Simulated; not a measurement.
# Tb3Mn3SiGa2, PBE: a self-consistent calculation at fixed positions

Program: an electronic-structure code (development build), plane waves with its own PAW datasets. The cell is strained, with displaced atoms. It was generated, and needn't be a real material.

## Input

Lengths are in Å, energies in eV and positions fractional. Keys for the starting density, mixing and convergence are left out.

```yaml
crystal:
  lattice:
    - [7.028267, -0.049764, -0.056004]
    - [-3.55723, 5.939818, 0.031726]
    - [-0.034243, 0.00263, 4.185214]
  atoms:
    - { symbol: Tb, position: [0.539076, 0.00211, 0.541944] }
    - { symbol: Tb, position: [0.394735, 0.418287, 0.51174] }
    - { symbol: Tb, position: [0.045042, 0.566427, 0.43438] }
    - { symbol: Mn, position: [0.240581, 0.973962, 0.022866] }
    - { symbol: Mn, position: [0.719315, 0.670723, 0.922589] }
    - { symbol: Mn, position: [0.01597, 0.252963, 0.004878] }
    - { symbol: Si, position: [0.003031, 0.977167, 0.508757] }
    - { symbol: Ga, position: [0.364599, 0.75146, 0.050225] }
    - { symbol: Ga, position: [0.677313, 0.298522, 0.014537] }
kpoints:
  mp_grid: { grid: [3, 3, 4], shift: [0.0, 0.5, 0.5] }
magnetization:
  spin_polarized: false
scf:
  occupations: { method: fermi_dirac }
  lower_state_search: "off"
hamiltonian:
  pseudopotentials: { kind: paw }
  xc: pbe
basis:
  ecutwfc: 420
```

## Result

- Free energy: -49711.1599 eV per cell, -5523.4622 eV per atom (its zero depends on the PAW datasets)
- Energy extrapolated to zero smearing: -49710.0004 eV per cell
- Valence electrons: 132
- k-points at the start of the run: 18
- Spin: not polarised

Electrons near each atom are the smooth valence density's integral over a sphere (radii in Å: Tb 1.40, Mn 1.40, Si 1.40, Ga 1.40). The spheres may overlap, only waves up to 11 Å⁻¹ are summed, and the values aren't ionic charges.

| Atom | Electrons |
|---|---|
| Tb 1 | 17.17 |
| Tb 2 | 16.98 |
| Tb 3 | 17.08 |
| Mn 4 | 14.65 |
| Mn 5 | 14.23 |
| Mn 6 | 14.26 |
| Si 7 | 3.13 |
| Ga 8 | 12.70 |
| Ga 9 | 12.31 |

Long-wave Fourier components of the smooth valence density, as its integral over the cell times exp(-iG·r), in electrons:

| h k l | d, Å | Re | Im |
|---|---|---|---|
| 1 -1 0 | 6.080 | -17.9 | -0.97 |
| 1 0 0 | 6.004 | -11.4 | -10.7 |
| 0 1 0 | 5.915 | -6.69 | -0.07 |
| 0 0 1 | 4.185 | 12.6 | -1.53 |
| 2 -1 0 | 3.514 | 2.26 | 7.31 |
| 1 -1 -1 | 3.471 | 4.49 | -17.6 |
| 1 -2 0 | 3.460 | -19.8 | -1.53 |
| 1 0 -1 | 3.455 | 18.9 | 15.4 |
| 1 -1 1 | 3.424 | 4.73 | 4.58 |
| 0 1 1 | 3.418 | 11.2 | 4.16 |
| 1 1 0 | 3.418 | -6.33 | -10.9 |
| 0 1 -1 | 3.414 | 11.1 | -2.67 |
| 1 0 1 | 3.412 | -1.23 | -0.52 |
| 2 -2 0 | 3.040 | 24.0 | -1.07 |

This state isn't known to be the ground state.
